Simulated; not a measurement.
# Sr2B2O6Mg, PBE: a self-consistent calculation at fixed positions

Program: an electronic-structure code (development build), plane waves with its own PAW datasets. The cell is a slab in vacuum. It was generated, and needn't be a real material.

## Input

Lengths are in Å, energies in eV and positions fractional. Keys for the starting density, mixing and convergence are left out.

```yaml
crystal:
  lattice:
    - [6.195964, 0.0, 0.0]
    - [-2.245525, 4.794337, 0.0]
    - [0.0, 0.0, 13.43835]
  atoms:
    - { symbol: Sr, position: [0.650246, 0.270586, 0.036808] }
    - { symbol: Sr, position: [0.181317, 0.027653, 0.217388] }
    - { symbol: B, position: [0.163154, 0.522697, 0.097668] }
    - { symbol: B, position: [0.661316, 0.768259, 0.159204] }
    - { symbol: O, position: [0.095865, 0.485906, 0.195937] }
    - { symbol: O, position: [0.195149, 0.313556, 0.05022] }
    - { symbol: O, position: [0.197898, 0.763161, 0.048887] }
    - { symbol: O, position: [0.730075, 0.802727, 0.058972] }
    - { symbol: O, position: [0.634151, 0.53223, 0.205722] }
    - { symbol: O, position: [0.636545, 0.972177, 0.206415] }
    - { symbol: Mg, position: [0.804994, 0.336611, 0.29167] }
kpoints:
  mp_grid: { grid: [3, 4, 1], shift: [0.0, 0.5, 0.0] }
magnetization:
  spin_polarized: false
scf:
  occupations: { method: fermi_dirac }
  lower_state_search: "off"
hamiltonian:
  pseudopotentials: { kind: paw }
  xc: pbe
basis:
  ecutwfc: 420
```

## Result

- Free energy: -12736.9444 eV per cell, -1157.9040 eV per atom (its zero depends on the PAW datasets)
- Energy extrapolated to zero smearing: -12736.8668 eV per cell
- Valence electrons: 72
- k-points at the start of the run: 6
- Spin: not polarised

Electrons near each atom are the smooth valence density's integral over a sphere (radii in Å: Sr 1.40, B 1.15, O 0.95, Mg 1.40). The spheres may overlap, only waves up to 11 Å⁻¹ are summed, and the values aren't ionic charges.

| Atom | Electrons |
|---|---|
| Sr 1 | 7.93 |
| Sr 2 | 7.97 |
| B 3 | 5.52 |
| B 4 | 5.71 |
| O 5 | 5.85 |
| O 6 | 5.75 |
| O 7 | 5.75 |
| O 8 | 5.75 |
| O 9 | 5.86 |
| O 10 | 5.89 |
| Mg 11 | 9.05 |

Long-wave Fourier components of the smooth valence density, as its integral over the cell times exp(-iG·r), in electrons:

| h k l | d, Å | Re | Im |
|---|---|---|---|
| 0 0 1 | 13.438 | 34.9 | -47.7 |
| 0 0 2 | 6.719 | -8.72 | -27.5 |
| 1 0 0 | 5.611 | 1.92 | 7.44 |
| 1 0 1 | 5.178 | 5.68 | -4.46 |
| 1 0 -1 | 5.178 | -8.48 | 0.43 |
| 0 1 0 | 4.794 | -5.50 | -5.36 |
| 1 -1 0 | 4.782 | -7.42 | -0.12 |
| 0 1 1 | 4.516 | -5.65 | 5.89 |
| 0 1 -1 | 4.516 | 2.72 | -1.74 |
| 1 -1 1 | 4.505 | 0.67 | 7.46 |
| 1 -1 -1 | 4.505 | 0.81 | -3.68 |
| 0 0 3 | 4.479 | 0.94 | 1.61 |
| 1 0 2 | 4.307 | -6.13 | -5.32 |
| 1 0 -2 | 4.307 | 1.26 | -7.82 |

This state isn't known to be the ground state.
